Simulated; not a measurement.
# BiO2, PBE0: a self-consistent calculation at fixed positions

Program: an electronic-structure code (development build), plane waves with its own PAW datasets. The system is an isolated atom, molecule or cluster in a periodic box.

## Input

Lengths are in Å, energies in eV and positions fractional. Keys for the starting density, mixing and convergence are left out.

```yaml
crystal:
  lattice:
    - [10.735468, 0.0, 0.0]
    - [0.0, 10.735468, 0.0]
    - [0.0, 0.0, 10.735468]
  atoms:
    - { symbol: Bi, position: [0.5, 0.5, 0.5], spin: 1.0 }
    - { symbol: O, position: [0.5, 0.5, 0.665752198] }
    - { symbol: O, position: [0.5, 0.5, 0.334247802] }
kpoints:
  mp_grid: { grid: [1, 1, 1], shift: [0, 0, 0] }
magnetization:
  spin_polarized: true
scf:
  occupations: { method: fermi_dirac }
hamiltonian:
  pseudopotentials: { kind: paw }
  xc: pbe0
basis:
  ecutwfc: 420
```

## Result

- Free energy: -13523.0565 eV per cell, -4507.6855 eV per atom (its zero depends on the PAW datasets)
- Energy extrapolated to zero smearing: -13523.0565 eV per cell
- Valence electrons: 27
- k-points at the start of the run: 1
- Spin: collinear
- Total spin moment of the cell: about 1.0 μB

Electrons near each atom are the smooth valence density's integral over a sphere (radii in Å: Bi 1.40, O 0.95). The spheres may overlap, only waves up to 11 Å⁻¹ are summed, and the values aren't ionic charges. The spin moments are the program's own, from other spheres that don't overlap.

| Atom | Electrons | Spin moment, μB |
|---|---|---|
| Bi 1 | 13.65 | 0.07 |
| O 2 | 5.67 | 0.32 |
| O 3 | 5.67 | 0.32 |

Long-wave Fourier components of the smooth valence density, as its integral over the cell times exp(-iG·r), in electrons:

| h k l | d, Å | Re | Im |
|---|---|---|---|
| 0 0 1 | 10.736 | -19.6 | 0.00 |
| 0 1 0 | 10.736 | -25.9 | 0.00 |
| 1 0 0 | 10.736 | -25.9 | 0.00 |
| 0 1 1 | 7.591 | 18.7 | 0.00 |
| 0 1 -1 | 7.591 | 18.7 | 0.00 |
| 1 0 1 | 7.591 | 18.7 | 0.00 |
| 1 0 -1 | 7.591 | 18.7 | 0.00 |
| 1 1 0 | 7.591 | 24.9 | 0.00 |
| 1 -1 0 | 7.591 | 24.9 | 0.00 |
| 1 1 1 | 6.198 | -18.0 | 0.00 |
| 1 1 -1 | 6.198 | -18.0 | 0.00 |
| 1 -1 1 | 6.198 | -18.0 | 0.00 |
| 1 -1 -1 | 6.198 | -18.0 | 0.00 |
| 0 0 2 | 5.368 | 5.59 | 0.00 |

This state isn't known to be the ground state.
